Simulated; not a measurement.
# CsSbF6, a composed functional: a self-consistent calculation at fixed positions

Program: an electronic-structure code (development build), plane waves with its own PAW datasets. The cell is strained, with displaced atoms. It was generated, and needn't be a real material.

## Input

Lengths are in Å, energies in eV and positions fractional. Keys for the starting density, mixing and convergence are left out.

```yaml
crystal:
  lattice:
    - [3.975833, 2.324285, 2.683789]
    - [-4.124539, 2.378154, 2.852572]
    - [-0.027701, -4.560527, 2.650593]
  atoms:
    - { symbol: Cs, position: [0.515324, 0.517423, 0.50684] }
    - { symbol: Sb, position: [0.012226, 0.019565, 0.990721] }
    - { symbol: F, position: [0.175202, 0.285924, 0.912089] }
    - { symbol: F, position: [0.917575, 0.205921, 0.323775] }
    - { symbol: F, position: [0.294445, 0.901433, 0.200384] }
    - { symbol: F, position: [0.780832, 0.73447, 0.107882] }
    - { symbol: F, position: [0.076362, 0.801085, 0.724075] }
    - { symbol: F, position: [0.733312, 0.097105, 0.82764] }
kpoints:
  mp_grid: { grid: [4, 4, 4], shift: [0.0, 0.0, 0.0] }
magnetization:
  spin_polarized: false
scf:
  occupations: { method: fermi_dirac }
  lower_state_search: "off"
hamiltonian:
  pseudopotentials: { kind: paw }
  xc:
    exchange: { pbe: { weight: 1.0, kappa: 0.889, mu: 0.1862 } }
    correlation: { pbe: { weight: 1.0, beta: 0.052 } }
basis:
  ecutwfc: 420
```

## Result

- Free energy: -16951.7741 eV per cell, -2118.9718 eV per atom (its zero depends on the PAW datasets)
- Energy extrapolated to zero smearing: -16951.7741 eV per cell
- Valence electrons: 66
- k-points at the start of the run: 36
- Spin: not polarised

Electrons near each atom are the smooth valence density's integral over a sphere (radii in Å: Cs 1.40, Sb 1.40, F 0.96). The spheres may overlap, only waves up to 11 Å⁻¹ are summed, and the values aren't ionic charges.

| Atom | Electrons |
|---|---|
| Cs 1 | 6.69 |
| Sb 2 | 14.68 |
| F 3 | 6.83 |
| F 4 | 6.66 |
| F 5 | 6.69 |
| F 6 | 6.66 |
| F 7 | 6.76 |
| F 8 | 6.84 |

Long-wave Fourier components of the smooth valence density, as its integral over the cell times exp(-iG·r), in electrons:

| h k l | d, Å | Re | Im |
|---|---|---|---|
| 0 1 0 | 5.475 | 18.2 | -0.61 |
| 1 0 0 | 5.245 | 19.0 | 0.79 |
| 0 0 1 | 5.191 | 17.4 | 0.27 |
| 1 -1 0 | 4.047 | 14.5 | 3.45 |
| 0 1 -1 | 4.024 | 13.7 | -0.99 |
| 1 0 -1 | 3.982 | 12.9 | -3.70 |
| 1 1 0 | 3.572 | 15.2 | -4.06 |
| 0 1 1 | 3.554 | 17.1 | -0.65 |
| 1 0 1 | 3.454 | 13.7 | 1.71 |
| 1 1 -1 | 3.221 | 11.5 | -2.40 |
| 1 -1 -1 | 3.219 | 10.8 | 0.70 |
| 1 -1 1 | 3.165 | 11.5 | 2.38 |
| 0 2 0 | 2.737 | -4.65 | -0.82 |
| 1 1 1 | 2.726 | -17.7 | 1.99 |

This state isn't known to be the ground state.
